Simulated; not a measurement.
# Ti3Zr6Ga6, PBE: a self-consistent calculation at fixed positions

Program: an electronic-structure code (development build), plane waves with its own PAW datasets. The cell is a crystal's, with a point defect. It was generated, and needn't be a real material.

## Input

Lengths are in Å, energies in eV and positions fractional. Keys for the starting density, mixing and convergence are left out.

```yaml
crystal:
  lattice:
    - [8.112661, 0.021258, -0.006357]
    - [-4.03792, 6.988496, -0.011297]
    - [-0.004422, -0.011625, 5.652187]
  atoms:
    - { symbol: Ti, position: [0.325716, 0.66562, 0.998005] }
    - { symbol: Ti, position: [0.668812, 0.340144, 0.998972] }
    - { symbol: Ti, position: [0.336118, 0.666231, 0.500093] }
    - { symbol: Zr, position: [0.239215, 0.004081, 0.25327] }
    - { symbol: Zr, position: [0.24155, 0.241187, 0.748946] }
    - { symbol: Zr, position: [0.00253, 0.235678, 0.244373] }
    - { symbol: Zr, position: [0.758662, 0.001362, 0.745542] }
    - { symbol: Zr, position: [0.75919, 0.762381, 0.251479] }
    - { symbol: Zr, position: [0.998436, 0.759961, 0.752374] }
    - { symbol: Ga, position: [0.600845, 0.997327, 0.244076] }
    - { symbol: Ga, position: [0.605453, 0.606831, 0.751835] }
    - { symbol: Ga, position: [0.005339, 0.608653, 0.247959] }
    - { symbol: Ga, position: [0.391126, 0.00602, 0.745775] }
    - { symbol: Ga, position: [0.392505, 0.398159, 0.255746] }
    - { symbol: Ga, position: [0.00764, 0.392904, 0.74035] }
kpoints:
  mp_grid: { grid: [3, 3, 3], shift: [0.0, 0.5, 0.0] }
magnetization:
  spin_polarized: false
scf:
  occupations: { method: fermi_dirac }
  lower_state_search: "off"
hamiltonian:
  pseudopotentials: { kind: paw }
  xc: pbe
basis:
  ecutwfc: 420
```

## Result

- Free energy: -55304.9616 eV per cell, -3686.9974 eV per atom (its zero depends on the PAW datasets)
- Energy extrapolated to zero smearing: -55304.6655 eV per cell
- Valence electrons: 186
- k-points at the start of the run: 14
- Spin: not polarised

Electrons near each atom are the smooth valence density's integral over a sphere (radii in Å: Ti 1.40, Zr 1.40, Ga 1.40). The spheres may overlap, only waves up to 11 Å⁻¹ are summed, and the values aren't ionic charges.

| Atom | Electrons |
|---|---|
| Ti 1 | 10.71 |
| Ti 2 | 10.53 |
| Ti 3 | 10.71 |
| Zr 4 | 9.89 |
| Zr 5 | 9.93 |
| Zr 6 | 9.89 |
| Zr 7 | 9.88 |
| Zr 8 | 9.88 |
| Zr 9 | 9.89 |
| Ga 10 | 12.18 |
| Ga 11 | 12.20 |
| Ga 12 | 12.18 |
| Ga 13 | 12.19 |
| Ga 14 | 12.20 |
| Ga 15 | 12.19 |

Long-wave Fourier components of the smooth valence density, as its integral over the cell times exp(-iG·r), in electrons:

| h k l | d, Å | Re | Im |
|---|---|---|---|
| 1 0 0 | 7.035 | -6.53 | -11.1 |
| 1 -1 0 | 7.003 | -5.31 | 9.78 |
| 0 1 0 | 6.999 | -6.81 | 9.31 |
| 0 0 1 | 5.652 | 9.30 | 0.20 |
| 1 0 -1 | 4.414 | -3.82 | 8.44 |
| 0 1 -1 | 4.406 | -5.41 | -6.76 |
| 1 -1 1 | 4.400 | -4.53 | -8.13 |
| 1 0 1 | 4.399 | -4.15 | 8.37 |
| 1 -1 -1 | 4.397 | -5.39 | -8.61 |
| 0 1 1 | 4.388 | -3.82 | -7.48 |
| 2 -1 0 | 4.056 | -14.3 | 1.17 |
| 1 1 0 | 4.054 | -15.3 | 0.51 |
| 1 -2 0 | 4.036 | -14.6 | -0.21 |
| 2 0 0 | 3.518 | 2.47 | 5.26 |

This state isn't known to be the ground state.
